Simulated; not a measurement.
# Cs2Cr2Cl6, PBE: a self-consistent calculation at fixed positions

Program: an electronic-structure code (development build), plane waves with its own PAW datasets. The cell is strained, with displaced atoms. It was generated, and needn't be a real material.

## Input

Lengths are in Å, energies in eV and positions fractional. Keys for the starting density, mixing and convergence are left out.

```yaml
crystal:
  lattice:
    - [3.553205, 6.077298, -0.015676]
    - [-3.624025, 6.118186, -0.004193]
    - [-0.00985, -0.00984, 6.142182]
  atoms:
    - { symbol: Cs, position: [0.331054, 0.335529, 0.75186] }
    - { symbol: Cs, position: [0.66839, 0.676507, 0.241645] }
    - { symbol: Cr, position: [0.010718, 0.995929, 0.007776] }
    - { symbol: Cr, position: [0.005769, 0.995649, 0.4953] }
    - { symbol: Cl, position: [0.150221, 0.692995, 0.283459] }
    - { symbol: Cl, position: [0.312344, 0.845968, 0.789919] }
    - { symbol: Cl, position: [0.163901, 0.151654, 0.279182] }
    - { symbol: Cl, position: [0.848573, 0.306842, 0.783184] }
    - { symbol: Cl, position: [0.68603, 0.149797, 0.286721] }
    - { symbol: Cl, position: [0.839083, 0.841617, 0.776468] }
kpoints:
  mp_grid: { grid: [3, 3, 3], shift: [0.0, 0.5, 0.5] }
magnetization:
  spin_polarized: false
scf:
  occupations: { method: gaussian, width: 0.0228 }
  lower_state_search: "off"
hamiltonian:
  pseudopotentials: { kind: paw }
  xc: pbe
basis:
  ecutwfc: 420
```

## Result

- Free energy: -24584.6180 eV per cell, -2458.4618 eV per atom (its zero depends on the PAW datasets)
- Energy extrapolated to zero smearing: -24584.6122 eV per cell
- Valence electrons: 88
- k-points at the start of the run: 14
- Spin: not polarised

Electrons near each atom are the smooth valence density's integral over a sphere (radii in Å: Cs 1.40, Cr 1.40, Cl 1.28). The spheres may overlap, only waves up to 11 Å⁻¹ are summed, and the values aren't ionic charges.

| Atom | Electrons |
|---|---|
| Cs 1 | 6.69 |
| Cs 2 | 6.69 |
| Cr 3 | 13.27 |
| Cr 4 | 13.31 |
| Cl 5 | 6.28 |
| Cl 6 | 6.26 |
| Cl 7 | 6.26 |
| Cl 8 | 6.24 |
| Cl 9 | 6.25 |
| Cl 10 | 6.23 |

Long-wave Fourier components of the smooth valence density, as its integral over the cell times exp(-iG·r), in electrons:

| h k l | d, Å | Re | Im |
|---|---|---|---|
| 0 1 0 | 6.217 | 28.1 | 1.13 |
| 1 0 0 | 6.154 | 27.0 | -1.33 |
| 0 0 1 | 6.142 | 0.43 | -0.97 |
| 1 1 0 | 6.097 | 25.9 | -0.28 |
| 0 1 1 | 4.372 | 1.80 | 0.12 |
| 0 1 -1 | 4.367 | -2.20 | 3.20 |
| 1 0 -1 | 4.357 | -1.63 | 1.58 |
| 1 0 1 | 4.338 | 1.12 | 0.08 |
| 1 1 -1 | 4.334 | 1.09 | -2.22 |
| 1 1 1 | 4.320 | -1.25 | -3.30 |
| 1 -1 0 | 3.588 | 20.5 | -1.55 |
| 1 2 0 | 3.555 | 20.2 | -0.62 |
| 2 1 0 | 3.520 | 19.9 | -2.03 |
| 0 2 0 | 3.108 | 4.91 | 1.10 |

This state isn't known to be the ground state.
